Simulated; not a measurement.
# NiAgK2F6, r2SCAN +U: a self-consistent calculation at fixed positions

Program: an electronic-structure code (development build), plane waves with its own PAW datasets. The cell is a known structure type with other elements put in, at an estimated volume. It was generated, and needn't be a real material.

## Input

Lengths are in Å, energies in eV and positions fractional. Keys for the starting density, mixing and convergence are left out.

```yaml
crystal:
  lattice:
    - [0.0, 4.24516534, 4.24516534]
    - [4.24516534, 0.0, 4.24516534]
    - [4.24516534, 4.24516534, 0.0]
  atoms:
    - { symbol: Ni, position: [0.0, 0.0, 0.0], spin: 3.0 }
    - { symbol: Ag, position: [0.5, 0.5, 0.5] }
    - { symbol: K, position: [0.25, 0.25, 0.25] }
    - { symbol: K, position: [0.75, 0.75, 0.75] }
    - { symbol: F, position: [0.774429829, 0.225570171, 0.225570171] }
    - { symbol: F, position: [0.225570171, 0.774429829, 0.774429829] }
    - { symbol: F, position: [0.225570171, 0.774429829, 0.225570171] }
    - { symbol: F, position: [0.774429829, 0.225570171, 0.774429829] }
    - { symbol: F, position: [0.225570171, 0.225570171, 0.774429829] }
    - { symbol: F, position: [0.774429829, 0.774429829, 0.225570171] }
kpoints:
  mp_grid: { grid: [4, 4, 4], shift: [0.0, 0.0, 0.0] }
magnetization:
  spin_polarized: true
scf:
  occupations: { method: fermi_dirac, width: 0.0587 }
hamiltonian:
  pseudopotentials: { kind: paw }
  xc: r2scan
  hubbard:
    projectors: all-electron-ortho-atomic
    sites: [{ species: Ni, l: d, u_eff: 2.66 }]
basis:
  ecutwfc: 500
```

## Result

- Free energy: -21398.0389 eV per cell, -2139.8039 eV per atom (its zero depends on the PAW datasets)
- Energy extrapolated to zero smearing: -21398.0312 eV per cell
- Valence electrons: 97
- k-points at the start of the run: 8
- Spin: collinear
- Total spin moment of the cell: about 1.0 μB

Electrons near each atom are the smooth valence density's integral over a sphere (radii in Å: Ni 1.38, Ag 1.40, K 1.40, F 0.96). The spheres may overlap, only waves up to 11 Å⁻¹ are summed, and the values aren't ionic charges. The spin moments are the program's own, from other spheres that don't overlap.

| Atom | Electrons | Spin moment, μB |
|---|---|---|
| Ni 1 | 18.24 | 1.45 |
| Ag 2 | 17.74 | -0.33 |
| K 3 | 7.81 | 0.00 |
| K 4 | 7.81 | 0.00 |
| F 5 | 6.72 | -0.04 |
| F 6 | 6.72 | -0.04 |
| F 7 | 6.72 | -0.04 |
| F 8 | 6.72 | -0.04 |
| F 9 | 6.72 | -0.04 |
| F 10 | 6.72 | -0.04 |

Eigenvalues of the Hubbard occupation matrices (spin up; spin down):

- Ni 1 3d: 0.90 0.90 1.00 1.00 1.00; 0.15 0.15 1.00 1.00 1.00

Long-wave Fourier components of the smooth valence density, as its integral over the cell times exp(-iG·r), in electrons:

| h k l | d, Å | Re | Im |
|---|---|---|---|
| 0 0 1 | 4.902 | 5.73 | 0.00 |
| 0 1 0 | 4.902 | 5.73 | 0.00 |
| 1 0 0 | 4.902 | 5.73 | 0.00 |
| 1 1 1 | 4.902 | 5.73 | 0.00 |
| 0 1 1 | 4.245 | 30.6 | 0.00 |
| 1 0 1 | 4.245 | 30.6 | 0.00 |
| 1 1 0 | 4.245 | 30.6 | 0.00 |
| 0 1 -1 | 3.002 | 26.0 | 0.00 |
| 1 0 -1 | 3.002 | 26.0 | 0.00 |
| 1 1 2 | 3.002 | 26.0 | 0.00 |
| 1 2 1 | 3.002 | 26.0 | 0.00 |
| 1 -1 0 | 3.002 | 26.0 | 0.00 |
| 2 1 1 | 3.002 | 26.0 | 0.00 |
| 0 1 2 | 2.560 | -0.22 | 0.00 |

This state isn't known to be the ground state.
